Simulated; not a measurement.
# NaBr, a composed functional: a self-consistent calculation at fixed positions

Program: an electronic-structure code (development build), plane waves with its own PAW datasets. The cell is disordered. It was generated, and needn't be a real material.

## Input

Lengths are in Å, energies in eV and positions fractional. Keys for the starting density, mixing and convergence are left out.

```yaml
crystal:
  lattice:
    - [4.294371, 0.511817, -0.151188]
    - [0.151279, 3.118423, -0.403535]
    - [0.281231, 0.850081, 4.087344]
  atoms:
    - { symbol: Na, position: [0.717249, 0.552307, 0.720362] }
    - { symbol: Br, position: [0.162338, 0.832029, 0.18282] }
kpoints:
  mp_grid: { grid: [4, 6, 4], shift: [0.5, 0.5, 0.5] }
magnetization:
  spin_polarized: false
scf:
  occupations: { method: fermi_dirac }
  lower_state_search: "off"
hamiltonian:
  pseudopotentials: { kind: paw }
  xc: { exchange: r2scan, correlation: pbesol }
basis:
  ecutwfc: 500
```

## Result

- Free energy: -4292.2482 eV per cell, -2146.1241 eV per atom (its zero depends on the PAW datasets)
- Energy extrapolated to zero smearing: -4292.2482 eV per cell
- Valence electrons: 16
- k-points at the start of the run: 48
- Spin: not polarised

Electrons near each atom are the smooth valence density's integral over a sphere (radii in Å: Na 1.40, Br 1.40). The spheres may overlap, only waves up to 11 Å⁻¹ are summed, and the values aren't ionic charges.

| Atom | Electrons |
|---|---|
| Na 1 | 8.13 |
| Br 2 | 6.16 |

Long-wave Fourier components of the smooth valence density, as the integral over the cell of the density times exp(-iG·r), in electrons:

| h k l | d, Å | Re | Im |
|---|---|---|---|
| 1 0 0 | 4.261 | 0.99 | 3.23 |
| 0 0 1 | 4.167 | 0.55 | 3.02 |
| 0 1 0 | 3.095 | -4.87 | 4.90 |
| 1 0 1 | 3.047 | -7.83 | -4.98 |
| 1 0 -1 | 2.916 | 9.23 | 0.47 |
| 1 1 0 | 2.728 | 1.57 | -6.29 |
| 0 1 1 | 2.573 | 1.13 | -6.38 |
| 0 1 -1 | 2.404 | 2.01 | 6.58 |
| 1 1 1 | 2.384 | 6.72 | -1.04 |
| 1 -1 0 | 2.327 | 2.33 | -6.39 |
| 1 1 -1 | 2.193 | -5.02 | 2.81 |
| 2 0 0 | 2.130 | -5.57 | -3.12 |
| 0 0 2 | 2.083 | -5.72 | -2.67 |
| 1 -1 -1 | 2.058 | -4.65 | -2.56 |

This state isn't known to be the ground state.
